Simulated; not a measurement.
# Sr2Ni2O3, PBE +U: a self-consistent calculation at fixed positions

Program: an electronic-structure code (development build), plane waves with its own PAW datasets. The cell is a crystal's, with a point defect. It was generated, and needn't be a real material.

## Input

Lengths are in Å, energies in eV and positions fractional. Keys for the starting density, mixing and convergence are left out.

```yaml
crystal:
  lattice:
    - [3.566831, 0.008296, 0.007723]
    - [1.764462, -8.187924, -0.018267]
    - [-0.008443, -0.010589, -3.92877]
  atoms:
    - { symbol: Sr, position: [0.317674, 0.344168, 0.749637], spin: 0.0 }
    - { symbol: Sr, position: [0.644698, 0.65788, 0.26418], spin: 0.0 }
    - { symbol: Ni, position: [0.091441, 0.877817, 0.732944], spin: 2.0 }
    - { symbol: Ni, position: [0.899098, 0.097434, 0.203257], spin: 2.0 }
    - { symbol: O, position: [0.963855, 0.10212, 0.752044], spin: 0.0 }
    - { symbol: O, position: [0.091748, 0.894599, 0.212702], spin: 0.0 }
    - { symbol: O, position: [0.797831, 0.343533, 0.276617], spin: 0.0 }
kpoints:
  mp_grid: { grid: [5, 3, 5], shift: [0.0, 0.5, 0.5] }
magnetization:
  spin_polarized: true
scf:
  occupations: { method: fermi_dirac }
hamiltonian:
  pseudopotentials: { kind: paw }
  xc: pbe
  hubbard:
    projectors: atomic
    sites:
      - { species: Ni, l: d, u_eff: 5.89 }
      - { species: O, l: p, u_eff: 4.85 }
basis:
  ecutwfc: 420
```

## Result

- Free energy: -20464.0799 eV per cell, -2923.4400 eV per atom (its zero depends on the PAW datasets)
- Energy extrapolated to zero smearing: -20464.0648 eV per cell
- Valence electrons: 74
- k-points at the start of the run: 38
- Spin: collinear
- Total spin moment of the cell: about 0.5 μB

Electrons near each atom are the smooth valence density's integral over a sphere (radii in Å: Sr 1.40, Ni 1.38, O 0.95). The spheres may overlap, only waves up to 11 Å⁻¹ are summed, and the values aren't ionic charges. The spin moments are the program's own, from other spheres that don't overlap.

| Atom | Electrons | Spin moment, μB |
|---|---|---|
| Sr 1 | 8.05 | -0.01 |
| Sr 2 | 8.09 | -0.03 |
| Ni 3 | 18.06 | 0.72 |
| Ni 4 | 18.55 | 0.02 |
| O 5 | 5.80 | 0.02 |
| O 6 | 5.84 | -0.06 |
| O 7 | 5.67 | 0.01 |

Long-wave Fourier components of the smooth valence density, as its integral over the cell times exp(-iG·r), in electrons:

| h k l | d, Å | Re | Im |
|---|---|---|---|
| 0 1 0 | 8.192 | 22.9 | -2.65 |
| 0 2 0 | 4.096 | 1.36 | 6.09 |
| 0 0 1 | 3.929 | 2.55 | -4.15 |
| 0 1 1 | 3.550 | -3.04 | -0.54 |
| 0 1 -1 | 3.535 | 11.1 | -4.49 |
| 1 0 0 | 3.489 | 28.4 | 3.16 |
| 1 1 0 | 3.482 | 36.4 | -2.92 |
| 1 -1 0 | 2.993 | 16.4 | -1.44 |
| 1 2 0 | 2.980 | 28.7 | 3.30 |
| 0 2 1 | 2.843 | -18.5 | -6.39 |
| 0 2 -1 | 2.828 | 22.4 | -2.46 |
| 0 3 0 | 2.731 | -2.92 | -4.07 |
| 1 0 -1 | 2.615 | -18.8 | 0.32 |
| 1 1 -1 | 2.610 | 13.3 | 3.95 |

This state isn't known to be the ground state.
